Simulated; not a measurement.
# Ba3FeO, a composed functional: a self-consistent calculation at fixed positions

Program: an electronic-structure code (development build), plane waves with its own PAW datasets. The cell is a known structure type with other elements put in, at an estimated volume. It was generated, and needn't be a real material.

## Input

Lengths are in Å, energies in eV and positions fractional. Keys for the starting density, mixing and convergence are left out.

```yaml
crystal:
  lattice:
    - [5.279753, 0.0, 0.0]
    - [0.0, 5.279753, 0.0]
    - [0.0, 0.0, 5.279753]
  atoms:
    - { symbol: Ba, position: [0.5, 0.0, 0.0] }
    - { symbol: Ba, position: [0.0, 0.5, 0.0] }
    - { symbol: Ba, position: [0.0, 0.0, 0.5] }
    - { symbol: Fe, position: [0.5, 0.5, 0.5], spin: 4.0 }
    - { symbol: O, position: [0.0, 0.0, 0.0] }
kpoints:
  mp_grid: { grid: [2, 2, 2], shift: [0, 0, 0] }
magnetization:
  spin_polarized: true
scf:
  occupations: { method: cold, width: 0.1674 }
hamiltonian:
  pseudopotentials: { kind: paw }
  xc: { exchange: pbe, correlation: pbe, exx: { coeff: 0.165 } }
basis:
  ecutwfc: 420
```

## Result

The hybrid ran on the mesh above. Its free energy and density were then corrected to a 4×4×4 mesh, by adding the change that a PBE run showed between the two meshes.

- Free energy: -22903.1934 eV per cell, -4580.6387 eV per atom (its zero depends on the PAW datasets)
- Valence electrons: 52
- k-points at the start of the run: 4
- Spin: collinear
- Total spin moment of the cell: about 1.8 μB

Electrons near each atom are the smooth valence density's integral over a sphere (radii in Å: Ba 1.40, Fe 1.40, O 0.95). The spheres may overlap, only waves up to 11 Å⁻¹ are summed, and the values aren't ionic charges. The spin moments are the program's own, from other spheres that don't overlap.

| Atom | Electrons | Spin moment, μB |
|---|---|---|
| Ba 1 | 7.44 | -0.06 |
| Ba 2 | 7.44 | -0.06 |
| Ba 3 | 7.44 | -0.06 |
| Fe 4 | 14.98 | 3.10 |
| O 5 | 5.67 | 0.00 |

Long-wave Fourier components of the smooth valence density, as its integral over the cell times exp(-iG·r), in electrons:

| h k l | d, Å | Re | Im |
|---|---|---|---|
| 0 0 1 | 5.280 | -1.90 | 0.00 |
| 0 1 0 | 5.280 | -1.90 | 0.00 |
| 1 0 0 | 5.280 | -1.90 | 0.00 |
| 0 1 1 | 3.733 | 13.1 | 0.00 |
| 0 1 -1 | 3.733 | 13.1 | 0.00 |
| 1 0 1 | 3.733 | 13.1 | 0.00 |
| 1 0 -1 | 3.733 | 13.1 | 0.00 |
| 1 1 0 | 3.733 | 13.1 | 0.00 |
| 1 -1 0 | 3.733 | 13.1 | 0.00 |
| 1 1 1 | 3.048 | -17.3 | 0.00 |
| 1 1 -1 | 3.048 | -17.3 | 0.00 |
| 1 -1 1 | 3.048 | -17.3 | 0.00 |
| 1 -1 -1 | 3.048 | -17.3 | 0.00 |
| 0 0 2 | 2.640 | 22.5 | 0.00 |

This state isn't known to be the ground state.
